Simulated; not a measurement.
# B4Y2C4, PBE: a self-consistent calculation at fixed positions

Program: an electronic-structure code (development build), plane waves with its own PAW datasets. The cell is a known structure type with other elements put in, then strained and with its atoms displaced. It was generated, and needn't be a real material.

## Input

Lengths are in Å, energies in eV and positions fractional. Keys for the starting density, mixing and convergence are left out.

```yaml
crystal:
  lattice:
    - [5.184078, -0.020831, -0.073896]
    - [-0.020831, 5.464044, 0.07636]
    - [-0.048588, 0.050208, 3.613934]
  atoms:
    - { symbol: B, position: [0.35501, 0.865482, 0.48787] }
    - { symbol: B, position: [0.129917, 0.360607, 0.487296] }
    - { symbol: B, position: [0.64596, 0.142285, 0.531913] }
    - { symbol: B, position: [0.85997, 0.645682, 0.493895] }
    - { symbol: "Y", position: [0.003044, 0.005979, 0.004273] }
    - { symbol: "Y", position: [0.511657, 0.494965, 0.000827] }
    - { symbol: C, position: [0.16387, 0.657971, 0.482666] }
    - { symbol: C, position: [0.333936, 0.162238, 0.511613] }
    - { symbol: C, position: [0.828068, 0.335845, 0.504427] }
    - { symbol: C, position: [0.661833, 0.82495, 0.491358] }
kpoints:
  mp_grid: { grid: [4, 4, 5], shift: [0.0, 0.5, 0.0] }
magnetization:
  spin_polarized: false
scf:
  occupations: { method: fermi_dirac }
  lower_state_search: "off"
hamiltonian:
  pseudopotentials: { kind: paw }
  xc: pbe
basis:
  ecutwfc: 420
```

## Result

- Free energy: -9328.5601 eV per cell, -932.8560 eV per atom (its zero depends on the PAW datasets)
- Energy extrapolated to zero smearing: -9328.5358 eV per cell
- Valence electrons: 50
- k-points at the start of the run: 40
- Spin: not polarised

Electrons near each atom are the smooth valence density's integral over a sphere (radii in Å: B 1.15, Y 1.40, C 1.06). The spheres may overlap, only waves up to 11 Å⁻¹ are summed, and the values aren't ionic charges.

| Atom | Electrons |
|---|---|
| B 1 | 3.81 |
| B 2 | 3.83 |
| B 3 | 3.85 |
| B 4 | 3.95 |
| Y 5 | 9.01 |
| Y 6 | 8.99 |
| C 7 | 4.33 |
| C 8 | 4.29 |
| C 9 | 4.42 |
| C 10 | 4.32 |

Long-wave Fourier components of the smooth valence density, as its integral over the cell times exp(-iG·r), in electrons:

| h k l | d, Å | Re | Im |
|---|---|---|---|
| 0 1 0 | 5.462 | -0.19 | -0.53 |
| 1 0 0 | 5.183 | 0.11 | 0.59 |
| 1 -1 0 | 3.773 | 7.21 | -0.74 |
| 1 1 0 | 3.746 | 7.22 | -0.90 |
| 0 0 1 | 3.612 | -5.52 | -0.38 |
| 0 1 1 | 3.052 | 1.00 | -0.18 |
| 1 0 -1 | 3.002 | 0.32 | 0.62 |
| 0 1 -1 | 2.975 | -0.62 | -0.65 |
| 1 0 1 | 2.926 | -0.40 | -0.28 |
| 0 2 0 | 2.731 | 3.97 | -0.29 |
| 1 -1 -1 | 2.662 | 12.7 | -0.14 |
| 1 1 -1 | 2.601 | 12.6 | -0.14 |
| 1 1 1 | 2.599 | 12.5 | -0.29 |
| 2 0 0 | 2.591 | 3.59 | -0.99 |

This state isn't known to be the ground state.
